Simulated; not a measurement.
# Rh6P4Mg, PBE: a self-consistent calculation at fixed positions

Program: an electronic-structure code (development build), plane waves with its own PAW datasets. The cell is strained, with displaced atoms. It was generated, and needn't be a real material.

## Input

Lengths are in Å, energies in eV and positions fractional. Keys for the starting density, mixing and convergence are left out.

```yaml
crystal:
  lattice:
    - [3.282351, 5.669118, -0.175667]
    - [-3.462947, 5.773386, -0.102006]
    - [-0.036878, -0.08026, 3.435552]
  atoms:
    - { symbol: Rh, position: [0.195788, 0.578186, 0.473485] }
    - { symbol: Rh, position: [0.632928, 0.160254, 0.538472] }
    - { symbol: Rh, position: [0.195869, 0.187937, 0.499819] }
    - { symbol: Rh, position: [0.562168, 0.925397, 0.967321] }
    - { symbol: Rh, position: [0.898953, 0.518874, 0.96632] }
    - { symbol: Rh, position: [0.541941, 0.538079, 0.045506] }
    - { symbol: P, position: [0.362906, 0.320886, 0.965323] }
    - { symbol: Mg, position: [0.997987, 0.974406, 0.012125] }
    - { symbol: P, position: [0.803348, 0.350765, 0.527865] }
    - { symbol: P, position: [0.40655, 0.794852, 0.489554] }
    - { symbol: P, position: [0.815785, 0.787675, 0.53291] }
kpoints:
  mp_grid: { grid: [3, 3, 5], shift: [0.0, 0.5, 0.5] }
magnetization:
  spin_polarized: false
scf:
  occupations: { method: fermi_dirac, width: 0.0557 }
  lower_state_search: "off"
hamiltonian:
  pseudopotentials: { kind: paw }
  xc: pbe
basis:
  ecutwfc: 420
```

## Result

- Free energy: -43366.0566 eV per cell, -3942.3688 eV per atom (its zero depends on the PAW datasets)
- Energy extrapolated to zero smearing: -43366.0314 eV per cell
- Valence electrons: 132
- k-points at the start of the run: 23
- Spin: not polarised

Electrons near each atom are the smooth valence density's integral over a sphere (radii in Å: Rh 1.40, P 1.39, Mg 1.40). The spheres may overlap, only waves up to 11 Å⁻¹ are summed, and the values aren't ionic charges.

| Atom | Electrons |
|---|---|
| Rh 1 | 16.96 |
| Rh 2 | 17.40 |
| Rh 3 | 16.89 |
| Rh 4 | 17.33 |
| Rh 5 | 17.25 |
| Rh 6 | 17.33 |
| P 7 | 5.99 |
| Mg 8 | 9.17 |
| P 9 | 6.24 |
| P 10 | 5.60 |
| P 11 | 6.12 |

Long-wave Fourier components of the smooth valence density, as its integral over the cell times exp(-iG·r), in electrons:

| h k l | d, Å | Re | Im |
|---|---|---|---|
| 0 1 0 | 5.890 | -8.69 | -5.05 |
| 1 0 0 | 5.727 | -10.0 | 3.52 |
| 1 1 0 | 5.714 | -12.1 | 3.95 |
| 0 0 1 | 3.432 | 2.41 | 3.15 |
| 1 -1 0 | 3.371 | -5.12 | 4.61 |
| 1 2 0 | 3.363 | -6.66 | 6.57 |
| 2 1 0 | 3.272 | -3.35 | -1.91 |
| 1 1 -1 | 3.007 | 0.34 | -12.2 |
| 1 0 -1 | 3.002 | 0.14 | 21.8 |
| 0 1 -1 | 2.972 | -7.88 | 14.9 |
| 0 1 1 | 2.959 | -2.04 | 24.4 |
| 0 2 0 | 2.945 | 21.9 | -17.8 |
| 1 0 1 | 2.889 | -10.3 | 21.3 |
| 1 1 1 | 2.881 | -1.94 | -26.0 |

This state isn't known to be the ground state.
